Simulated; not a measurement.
# Sr2Mg2F7Cl, a composed functional: a self-consistent calculation at fixed positions

Program: an electronic-structure code (development build), plane waves with its own PAW datasets. The cell is a crystal's, with a point defect. It was generated, and needn't be a real material.

## Input

Lengths are in Å, energies in eV and positions fractional. Keys for the starting density, mixing and convergence are left out.

```yaml
crystal:
  lattice:
    - [4.125547, -0.084513, -0.013672]
    - [2.218276, -7.759314, -0.310407]
    - [0.019579, -0.236269, -6.057917]
  atoms:
    - { symbol: Sr, position: [0.351076, 0.314336, 0.947411] }
    - { symbol: Sr, position: [0.646889, 0.686947, 0.447546] }
    - { symbol: Mg, position: [0.909433, 0.164028, 0.40052] }
    - { symbol: Mg, position: [0.085706, 0.833204, 0.902791] }
    - { symbol: F, position: [0.848278, 0.321109, 0.684671] }
    - { symbol: F, position: [0.154097, 0.67502, 0.184028] }
    - { symbol: Cl, position: [0.036012, 0.935557, 0.5753] }
    - { symbol: F, position: [0.959691, 0.06788, 0.072985] }
    - { symbol: F, position: [0.796845, 0.396964, 0.210148] }
    - { symbol: F, position: [0.203087, 0.59883, 0.716132] }
    - { symbol: F, position: [0.413947, 0.165153, 0.389931] }
    - { symbol: F, position: [0.583818, 0.830951, 0.891511] }
kpoints:
  mp_grid: { grid: [5, 3, 3], shift: [0.5, 0.5, 0.0] }
magnetization:
  spin_polarized: false
scf:
  occupations: { method: fermi_dirac }
  lower_state_search: "off"
hamiltonian:
  pseudopotentials: { kind: paw }
  xc: { exchange: r2scan, correlation: pbesol }
basis:
  ecutwfc: 500
```

## Result

- Free energy: -17768.7530 eV per cell, -1480.7294 eV per atom (its zero depends on the PAW datasets)
- Energy extrapolated to zero smearing: -17768.7530 eV per cell
- Valence electrons: 96
- k-points at the start of the run: 23
- Spin: not polarised

Electrons near each atom are the smooth valence density's integral over a sphere (radii in Å: Sr 1.40, Mg 1.40, F 0.96, Cl 1.28). The spheres may overlap, only waves up to 11 Å⁻¹ are summed, and the values aren't ionic charges.

| Atom | Electrons |
|---|---|
| Sr 1 | 7.90 |
| Sr 2 | 7.91 |
| Mg 3 | 9.75 |
| Mg 4 | 9.60 |
| F 5 | 6.75 |
| F 6 | 6.76 |
| Cl 7 | 6.58 |
| F 8 | 6.75 |
| F 9 | 6.75 |
| F 10 | 6.76 |
| F 11 | 6.77 |
| F 12 | 6.77 |

Long-wave Fourier components of the smooth valence density, as its integral over the cell times exp(-iG·r), in electrons:

| h k l | d, Å | Re | Im |
|---|---|---|---|
| 0 1 0 | 7.695 | 4.45 | -0.40 |
| 0 0 1 | 6.044 | 1.09 | -0.33 |
| 0 1 1 | 4.944 | -10.0 | 6.35 |
| 0 1 -1 | 4.582 | 10.8 | 7.81 |
| 1 1 0 | 4.023 | 18.1 | -0.04 |
| 1 0 0 | 3.943 | 16.9 | 0.52 |
| 0 2 0 | 3.847 | -18.5 | -1.52 |
| 1 1 1 | 3.388 | -3.75 | 8.87 |
| 0 2 1 | 3.367 | -16.8 | 17.1 |
| 1 0 -1 | 3.327 | -4.86 | -8.05 |
| 1 1 -1 | 3.312 | 6.88 | 10.4 |
| 1 2 0 | 3.279 | -2.37 | -1.53 |
| 1 0 1 | 3.279 | 8.21 | -9.10 |
| 1 -1 0 | 3.152 | -3.58 | 1.77 |

This state isn't known to be the ground state.
